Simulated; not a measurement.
# In2Sb4S8Br2, r2SCAN: a self-consistent calculation at fixed positions

Program: an electronic-structure code (development build), plane waves with its own PAW datasets. The cell is a known structure type with other elements put in, then strained and with its atoms displaced. It was generated, and needn't be a real material.

## Input

Lengths are in Å, energies in eV and positions fractional. Keys for the starting density, mixing and convergence are left out.

```yaml
crystal:
  lattice:
    - [-0.01532, 3.966909, -0.000633]
    - [10.027569, -2.023212, -0.151978]
    - [-4.440912, 2.003322, -10.46596]
  atoms:
    - { symbol: In, position: [0.325173, 0.105387, 0.45471] }
    - { symbol: In, position: [0.64389, 0.890671, 0.566942] }
    - { symbol: Sb, position: [0.080818, 0.327986, 0.227646] }
    - { symbol: Sb, position: [0.953322, 0.686447, 0.768293] }
    - { symbol: Sb, position: [0.269434, 0.664051, 0.081958] }
    - { symbol: Sb, position: [0.709723, 0.314753, 0.900679] }
    - { symbol: S, position: [0.234913, 0.111951, 0.672161] }
    - { symbol: S, position: [0.749217, 0.929037, 0.351697] }
    - { symbol: S, position: [0.687645, 0.498122, 0.135794] }
    - { symbol: S, position: [0.345762, 0.499931, 0.845032] }
    - { symbol: S, position: [0.455241, 0.117578, 0.19052] }
    - { symbol: S, position: [0.565712, 0.883468, 0.7808] }
    - { symbol: S, position: [0.117185, 0.174818, 0.957762] }
    - { symbol: S, position: [0.959002, 0.824449, 0.003072] }
    - { symbol: Br, position: [0.918198, 0.339688, 0.536014] }
    - { symbol: Br, position: [0.106999, 0.674161, 0.468554] }
kpoints:
  mp_grid: { grid: [5, 2, 2], shift: [0.5, 0.0, 0.0] }
magnetization:
  spin_polarized: false
scf:
  occupations: { method: cold, width: 0.0429 }
  lower_state_search: "off"
hamiltonian:
  pseudopotentials: { kind: paw }
  xc: r2scan
basis:
  ecutwfc: 500
```

## Result

- Free energy: -50058.6013 eV per cell, -3128.6626 eV per atom (its zero depends on the PAW datasets)
- Energy extrapolated to zero smearing: -50058.6013 eV per cell
- Valence electrons: 148
- k-points at the start of the run: 12
- Spin: not polarised

Electrons near each atom are the smooth valence density's integral over a sphere (radii in Å: In 1.40, Sb 1.40, S 1.32, Br 1.40). The spheres may overlap, only waves up to 11 Å⁻¹ are summed, and the values aren't ionic charges.

| Atom | Electrons |
|---|---|
| In 1 | 11.31 |
| In 2 | 11.30 |
| Sb 3 | 12.71 |
| Sb 4 | 12.81 |
| Sb 5 | 12.81 |
| Sb 6 | 12.84 |
| S 7 | 5.27 |
| S 8 | 5.26 |
| S 9 | 5.27 |
| S 10 | 5.22 |
| S 11 | 5.06 |
| S 12 | 5.21 |
| S 13 | 5.18 |
| S 14 | 5.20 |
| Br 15 | 6.05 |
| Br 16 | 6.09 |

Long-wave Fourier components of the smooth valence density, as its integral over the cell times exp(-iG·r), in electrons:

| h k l | d, Å | Re | Im |
|---|---|---|---|
| 0 0 1 | 10.532 | 6.72 | 5.63 |
| 0 1 0 | 9.286 | -0.71 | -1.11 |
| 0 1 -1 | 8.796 | -12.9 | -3.05 |
| 0 1 1 | 5.944 | -39.1 | 1.69 |
| 0 1 -2 | 5.566 | -2.81 | 0.40 |
| 0 0 2 | 5.266 | 6.81 | -0.89 |
| 0 2 -1 | 4.998 | -12.5 | 2.94 |
| 0 2 0 | 4.643 | -20.5 | -0.79 |
| 0 2 -2 | 4.398 | 4.36 | -1.25 |
| 0 1 2 | 3.983 | 21.5 | 2.38 |
| 1 -1 1 | 3.876 | 10.2 | -2.26 |
| 1 0 0 | 3.864 | 8.65 | -4.46 |
| 0 1 -3 | 3.789 | -23.2 | 4.71 |
| 1 -1 0 | 3.768 | -12.8 | -0.30 |

This state isn't known to be the ground state.
